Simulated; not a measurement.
# P11Ag3, a composed functional: a self-consistent calculation at fixed positions

Program: an electronic-structure code (development build), plane waves with its own PAW datasets. The cell is strained, with displaced atoms. It was generated, and needn't be a real material.

## Input

Lengths are in Å, energies in eV and positions fractional. Keys for the starting density, mixing and convergence are left out.

```yaml
crystal:
  lattice:
    - [6.553747, 3.802305, 0.001026]
    - [6.560177, -3.813368, 0.000296]
    - [3.217009, -0.003275, -5.8393]
  atoms:
    - { symbol: P, position: [0.721633, 0.218172, 0.541292] }
    - { symbol: P, position: [0.249481, 0.725428, 0.503985] }
    - { symbol: P, position: [0.396943, 0.956029, 0.277021] }
    - { symbol: P, position: [0.933615, 0.363654, 0.321455] }
    - { symbol: Ag, position: [0.678219, 0.714796, 0.082872] }
    - { symbol: P, position: [0.193112, 0.191947, 0.028956] }
    - { symbol: P, position: [0.629966, 0.202899, 0.262903] }
    - { symbol: P, position: [0.191194, 0.654761, 0.24574] }
    - { symbol: Ag, position: [0.463742, 0.377103, 0.772826] }
    - { symbol: Ag, position: [0.021438, 0.990226, 0.984662] }
    - { symbol: P, position: [0.391287, 0.079598, 0.508954] }
    - { symbol: P, position: [0.059583, 0.396986, 0.48963] }
    - { symbol: P, position: [0.507125, 0.501326, 0.038138] }
    - { symbol: P, position: [0.892461, 0.94415, 0.720297] }
kpoints:
  mp_grid: { grid: [3, 3, 3], shift: [0.0, 0.0, 0.5] }
magnetization:
  spin_polarized: false
scf:
  occupations: { method: fermi_dirac, width: 0.0148 }
  lower_state_search: "off"
hamiltonian:
  pseudopotentials: { kind: paw }
  xc: { exchange: { slater: 0.15, rpbe: 0.85 }, correlation: lda }
basis:
  ecutwfc: 420
```

## Result

- Free energy: -31303.7356 eV per cell, -2235.9811 eV per atom (its zero depends on the PAW datasets)
- Energy extrapolated to zero smearing: -31303.7356 eV per cell
- Valence electrons: 112
- k-points at the start of the run: 14
- Spin: not polarised

Electrons near each atom are the smooth valence density's integral over a sphere (radii in Å: P 1.39, Ag 1.40). The spheres may overlap, only waves up to 11 Å⁻¹ are summed, and the values aren't ionic charges.

| Atom | Electrons |
|---|---|
| P 1 | 5.64 |
| P 2 | 4.63 |
| P 3 | 5.08 |
| P 4 | 5.26 |
| Ag 5 | 18.12 |
| P 6 | 4.49 |
| P 7 | 4.91 |
| P 8 | 4.80 |
| Ag 9 | 18.41 |
| Ag 10 | 18.10 |
| P 11 | 4.77 |
| P 12 | 4.94 |
| P 13 | 4.84 |
| P 14 | 4.77 |

Long-wave Fourier components of the smooth valence density, as its integral over the cell times exp(-iG·r), in electrons:

| h k l | d, Å | Re | Im |
|---|---|---|---|
| 0 1 0 | 6.351 | 2.90 | -3.11 |
| 1 0 0 | 6.343 | -7.50 | 2.74 |
| 0 0 1 | 5.840 | 23.1 | -1.51 |
| 1 1 0 | 5.743 | 16.0 | 2.99 |
| 1 1 1 | 5.691 | -14.9 | 9.04 |
| 0 1 1 | 5.018 | 24.6 | 10.5 |
| 1 0 1 | 5.013 | 10.4 | 2.71 |
| 0 1 -1 | 3.821 | -6.77 | 17.3 |
| 1 0 -1 | 3.819 | -1.86 | 15.3 |
| 1 -1 0 | 3.808 | 31.6 | -6.42 |
| 1 2 1 | 3.739 | 27.5 | -10.5 |
| 2 1 1 | 3.734 | 28.8 | -20.0 |
| 1 2 0 | 3.423 | 21.2 | -16.8 |
| 2 1 0 | 3.419 | 15.3 | -17.6 |

This state isn't known to be the ground state.
